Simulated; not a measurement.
# Rh4Se12S, a composed functional: a self-consistent calculation at fixed positions

Program: an electronic-structure code (development build), plane waves with its own PAW datasets. The cell is a crystal's, with a point defect. It was generated, and needn't be a real material.

## Input

Lengths are in Å, energies in eV and positions fractional. Keys for the starting density, mixing and convergence are left out.

```yaml
crystal:
  lattice:
    - [0.093177, -3.727917, 5.174628]
    - [6.105794, -7.764725, -4.846943]
    - [4.114534, 1.831952, 5.008007]
  atoms:
    - { symbol: Rh, position: [0.009675, 0.99801, 0.995974] }
    - { symbol: Rh, position: [0.499116, 0.502513, 0.003684] }
    - { symbol: Rh, position: [0.251855, 0.249204, 0.50161] }
    - { symbol: Rh, position: [0.734993, 0.754719, 0.513001] }
    - { symbol: Se, position: [0.957898, 0.462819, 0.746201] }
    - { symbol: Se, position: [0.454337, 0.955283, 0.750314] }
    - { symbol: Se, position: [0.937402, 0.132899, 0.764544] }
    - { symbol: Se, position: [0.467206, 0.625639, 0.739245] }
    - { symbol: Se, position: [0.459608, 0.288044, 0.742536] }
    - { symbol: Se, position: [0.970937, 0.792354, 0.739779] }
    - { symbol: Se, position: [0.531185, 0.045635, 0.259387] }
    - { symbol: Se, position: [0.032475, 0.543245, 0.26114] }
    - { symbol: Se, position: [0.544697, 0.374033, 0.250807] }
    - { symbol: Se, position: [0.040486, 0.87422, 0.244816] }
    - { symbol: Se, position: [0.038016, 0.207784, 0.250504] }
    - { symbol: Se, position: [0.537265, 0.711607, 0.25627] }
    - { symbol: S, position: [0.275114, 0.906798, 0.450494] }
kpoints:
  mp_grid: { grid: [3, 2, 3], shift: [0.0, 0.0, 0.0] }
magnetization:
  spin_polarized: false
scf:
  occupations: { method: fermi_dirac }
  lower_state_search: "off"
hamiltonian:
  pseudopotentials: { kind: paw }
  xc: { exchange: rpw86, correlation: pbe }
basis:
  ecutwfc: 420
```

## Result

- Free energy: -92733.7223 eV per cell, -5454.9248 eV per atom (its zero depends on the PAW datasets)
- Energy extrapolated to zero smearing: -92733.4766 eV per cell
- Valence electrons: 266
- k-points at the start of the run: 10
- Spin: not polarised

Electrons near each atom are the smooth valence density's integral over a sphere (radii in Å: Rh 1.40, Se 1.40, S 1.32). The spheres may overlap, only waves up to 11 Å⁻¹ are summed, and the values aren't ionic charges.

| Atom | Electrons |
|---|---|
| Rh 1 | 16.22 |
| Rh 2 | 16.13 |
| Rh 3 | 16.18 |
| Rh 4 | 16.24 |
| Se 5 | 14.71 |
| Se 6 | 14.86 |
| Se 7 | 14.82 |
| Se 8 | 14.84 |
| Se 9 | 14.69 |
| Se 10 | 14.80 |
| Se 11 | 14.90 |
| Se 12 | 14.71 |
| Se 13 | 14.80 |
| Se 14 | 14.96 |
| Se 15 | 14.69 |
| Se 16 | 14.89 |
| S 17 | 5.25 |

Long-wave Fourier components of the smooth valence density, as its integral over the cell times exp(-iG·r), in electrons:

| h k l | d, Å | Re | Im |
|---|---|---|---|
| 0 1 0 | 10.673 | 5.17 | 3.46 |
| 0 0 1 | 5.836 | -8.00 | -0.01 |
| 0 1 -1 | 5.717 | -1.12 | -2.94 |
| 1 0 0 | 5.607 | -2.65 | -4.15 |
| 1 0 1 | 5.569 | 1.15 | 4.00 |
| 1 1 0 | 5.341 | 2.93 | -6.75 |
| 0 2 0 | 5.337 | -0.93 | 3.65 |
| 1 -1 1 | 5.064 | 1.72 | 2.02 |
| 1 1 1 | 4.820 | 54.1 | 1.59 |
| 0 1 1 | 4.678 | -2.00 | -4.35 |
| 1 -1 0 | 4.657 | 48.2 | -4.55 |
| 0 2 -1 | 4.500 | 51.3 | -1.66 |
| 1 2 0 | 4.231 | 6.38 | -1.58 |
| 1 -2 1 | 3.974 | 0.34 | -1.38 |

This state isn't known to be the ground state.
